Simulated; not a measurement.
# Sr2Ga2H2Si2, a composed functional: a self-consistent calculation at fixed positions

Program: an electronic-structure code (development build), plane waves with its own PAW datasets. The cell is a crystal's, with a point defect. It was generated, and needn't be a real material.

## Input

Lengths are in Å, energies in eV and positions fractional. Keys for the starting density, mixing and convergence are left out.

```yaml
crystal:
  lattice:
    - [2.092218, 3.58738, -4.975934]
    - [-2.086301, 3.584383, 0.000304]
    - [2.059115, 3.569106, 4.948828]
  atoms:
    - { symbol: Sr, position: [0.986986, 0.028405, 0.005985] }
    - { symbol: Ga, position: [0.502867, 0.025383, 0.495882] }
    - { symbol: Sr, position: [0.057017, 0.666561, 0.600607] }
    - { symbol: Ga, position: [0.545046, 0.69916, 0.086663] }
    - { symbol: H, position: [0.388198, 0.680883, 0.285842] }
    - { symbol: H, position: [0.894314, 0.666268, 0.767792] }
    - { symbol: Si, position: [0.451657, 0.303127, 0.902056] }
    - { symbol: Si, position: [0.958951, 0.316115, 0.377869] }
kpoints:
  mp_grid: { grid: [3, 5, 3], shift: [0.0, 0.5, 0.0] }
magnetization:
  spin_polarized: false
scf:
  occupations: { method: methfessel_paxton, width: 0.0178 }
  lower_state_search: "off"
hamiltonian:
  pseudopotentials: { kind: paw }
  xc: { exchange: rpbe, correlation: pbe }
basis:
  ecutwfc: 420
```

## Result

- Free energy: -15982.9611 eV per cell, -1997.8701 eV per atom (its zero depends on the PAW datasets)
- Energy extrapolated to zero smearing: -15982.9611 eV per cell
- Valence electrons: 56
- k-points at the start of the run: 23
- Spin: not polarised

Electrons near each atom are the smooth valence density's integral over a sphere (radii in Å: Sr 1.40, Ga 1.40, H 0.66, Si 1.40). The spheres may overlap, only waves up to 11 Å⁻¹ are summed, and the values aren't ionic charges.

| Atom | Electrons |
|---|---|
| Sr 1 | 8.11 |
| Ga 2 | 11.58 |
| Sr 3 | 8.77 |
| Ga 4 | 12.26 |
| H 5 | 0.64 |
| H 6 | 0.77 |
| Si 7 | 3.43 |
| Si 8 | 3.44 |

Long-wave Fourier components of the smooth valence density, as the integral over the cell of the density times exp(-iG·r), in electrons:

| h k l | d, Å | Re | Im |
|---|---|---|---|
| 1 0 0 | 5.843 | -7.41 | 1.22 |
| 0 0 1 | 5.800 | -0.07 | -2.21 |
| 1 0 -1 | 4.962 | -2.92 | -3.61 |
| 0 1 1 | 3.827 | -2.78 | 3.81 |
| 1 1 0 | 3.826 | -5.05 | -3.05 |
| 0 1 0 | 3.603 | 7.27 | 10.0 |
| 1 0 1 | 3.594 | 2.88 | 11.0 |
| 1 1 1 | 3.581 | 5.04 | -14.5 |
| 2 0 -1 | 3.014 | -0.02 | 1.88 |
| 1 0 -2 | 2.997 | -8.36 | -1.65 |
| 2 0 0 | 2.921 | 26.2 | -4.80 |
| 1 -1 -1 | 2.921 | 13.3 | 13.1 |
| 1 1 -1 | 2.910 | 22.9 | -9.73 |
| 2 1 0 | 2.909 | 15.2 | 8.89 |

This state isn't known to be the ground state.
